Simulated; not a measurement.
# Pt4Na2, a composed functional: a self-consistent calculation at fixed positions

Program: an electronic-structure code (development build), plane waves with its own PAW datasets. The cell matches entry 2020042 of the Crystallography Open Database, at 0.987 times its volume per atom.

## Input

Lengths are in Å, energies in eV and positions fractional. Keys for the starting density, mixing and convergence are left out.

```yaml
crystal:
  lattice:
    - [0.0, 3.72501927, 3.72501927]
    - [3.72501927, 0.0, 3.72501927]
    - [3.72501927, 3.72501927, 0.0]
  atoms:
    - { symbol: Pt, position: [0.5, 0.5, 0.5] }
    - { symbol: Pt, position: [0.0, 0.5, 0.5] }
    - { symbol: Pt, position: [0.5, 0.5, 0.0] }
    - { symbol: Pt, position: [0.5, 0.0, 0.5] }
    - { symbol: Na, position: [0.125, 0.125, 0.125] }
    - { symbol: Na, position: [0.875, 0.875, 0.875] }
kpoints:
  mp_grid: { grid: [3, 3, 3], shift: [0, 0, 0] }
magnetization:
  spin_polarized: false
scf:
  occupations: { method: fermi_dirac }
hamiltonian:
  pseudopotentials: { kind: paw }
  xc:
    exchange: pbe
    correlation: pbe
    exx: { coeff: 0.119, omega: 0.193 }
basis:
  ecutwfc: 420
```

## Result

The hybrid ran on the mesh above. Its free energy and density were then corrected to a 4×4×4 mesh, by adding the change that a PBE run showed between the two meshes.

- Free energy: -53070.9046 eV per cell, -8845.1508 eV per atom (its zero depends on the PAW datasets)
- Valence electrons: 90
- k-points at the start of the run: 4
- Spin: not polarised

Electrons near each atom are the smooth valence density's integral over a sphere (radii in Å: Pt 1.40, Na 1.40). The spheres may overlap, only waves up to 11 Å⁻¹ are summed, and the values aren't ionic charges.

| Atom | Electrons |
|---|---|
| Pt 1 | 17.15 |
| Pt 2 | 17.15 |
| Pt 3 | 17.15 |
| Pt 4 | 17.15 |
| Na 5 | 8.41 |
| Na 6 | 8.41 |

Long-wave Fourier components of the smooth valence density, as its integral over the cell times exp(-iG·r), in electrons:

| h k l | d, Å | Re | Im |
|---|---|---|---|
| 0 1 0 | 4.301 | -17.1 | 0.00 |
| 1 0 0 | 4.301 | -17.1 | 0.00 |
| 0 0 1 | 4.301 | -17.1 | 0.00 |
| 1 1 1 | 4.301 | 17.1 | 0.00 |
| 1 -1 0 | 2.634 | 12.4 | 0.00 |
| 0 1 -1 | 2.634 | 12.4 | 0.00 |
| 1 0 -1 | 2.634 | 12.4 | 0.00 |
| 1 2 1 | 2.634 | -12.4 | 0.00 |
| 2 1 1 | 2.634 | -12.4 | 0.00 |
| 1 1 2 | 2.634 | -12.4 | 0.00 |
| 0 2 1 | 2.246 | -23.6 | 0.00 |
| 1 2 0 | 2.246 | -23.6 | 0.00 |
| 1 -1 1 | 2.246 | 23.6 | 0.00 |
| 1 -1 -1 | 2.246 | 23.6 | 0.00 |

This state isn't known to be the ground state.
